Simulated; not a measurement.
# BaPtSi3, PBE: a self-consistent calculation at fixed positions

Program: an electronic-structure code (development build), plane waves with its own PAW datasets. The cell is a known structure type with other elements put in, then strained and with its atoms displaced. It was generated, and needn't be a real material.

## Input

Lengths are in Å, energies in eV and positions fractional. Keys for the starting density, mixing and convergence are left out.

```yaml
crystal:
  lattice:
    - [-0.049939, 4.435875, -0.040624]
    - [4.446468, -0.049939, 0.021433]
    - [2.174232, 2.238519, -5.128486]
  atoms:
    - { symbol: Ba, position: [0.993045, 0.009117, 0.991208] }
    - { symbol: Pt, position: [0.646589, 0.645703, 0.706644] }
    - { symbol: Si, position: [0.41332, 0.415471, 0.192535] }
    - { symbol: Si, position: [0.748942, 0.265323, 0.498584] }
    - { symbol: Si, position: [0.24211, 0.749733, 0.493589] }
kpoints:
  mp_grid: { grid: [5, 5, 4], shift: [0.5, 0.0, 0.0] }
magnetization:
  spin_polarized: false
scf:
  occupations: { method: fermi_dirac }
  lower_state_search: "off"
hamiltonian:
  pseudopotentials: { kind: paw }
  xc: pbe
basis:
  ecutwfc: 420
```

## Result

- Free energy: -20382.9655 eV per cell, -4076.5931 eV per atom (its zero depends on the PAW datasets)
- Energy extrapolated to zero smearing: -20382.9425 eV per cell
- Valence electrons: 40
- k-points at the start of the run: 51
- Spin: not polarised

Electrons near each atom are the smooth valence density's integral over a sphere (radii in Å: Ba 1.40, Pt 1.40, Si 1.40). The spheres may overlap, only waves up to 11 Å⁻¹ are summed, and the values aren't ionic charges.

| Atom | Electrons |
|---|---|
| Ba 1 | 7.46 |
| Pt 2 | 17.23 |
| Si 3 | 3.29 |
| Si 4 | 3.35 |
| Si 5 | 3.35 |

Long-wave Fourier components of the smooth valence density, as its integral over the cell times exp(-iG·r), in electrons:

| h k l | d, Å | Re | Im |
|---|---|---|---|
| 0 0 1 | 5.118 | -1.60 | 12.2 |
| 1 0 1 | 4.096 | -4.59 | -9.08 |
| 0 1 0 | 4.091 | -4.85 | 9.46 |
| 0 1 1 | 4.064 | -4.07 | -9.61 |
| 1 0 0 | 4.043 | -4.48 | 9.98 |
| 1 -1 0 | 3.175 | 13.9 | 0.14 |
| 1 1 1 | 3.105 | 13.6 | 0.05 |
| 1 0 2 | 2.728 | 12.2 | -2.44 |
| 1 -1 1 | 2.722 | 1.93 | 9.34 |
| 0 1 -1 | 2.719 | 12.0 | 2.57 |
| 0 1 2 | 2.695 | 11.9 | -2.64 |
| 1 0 -1 | 2.681 | 11.8 | 2.78 |
| 1 -1 -1 | 2.675 | 1.59 | -8.38 |
| 1 1 2 | 2.662 | 1.47 | 8.81 |

This state isn't known to be the ground state.
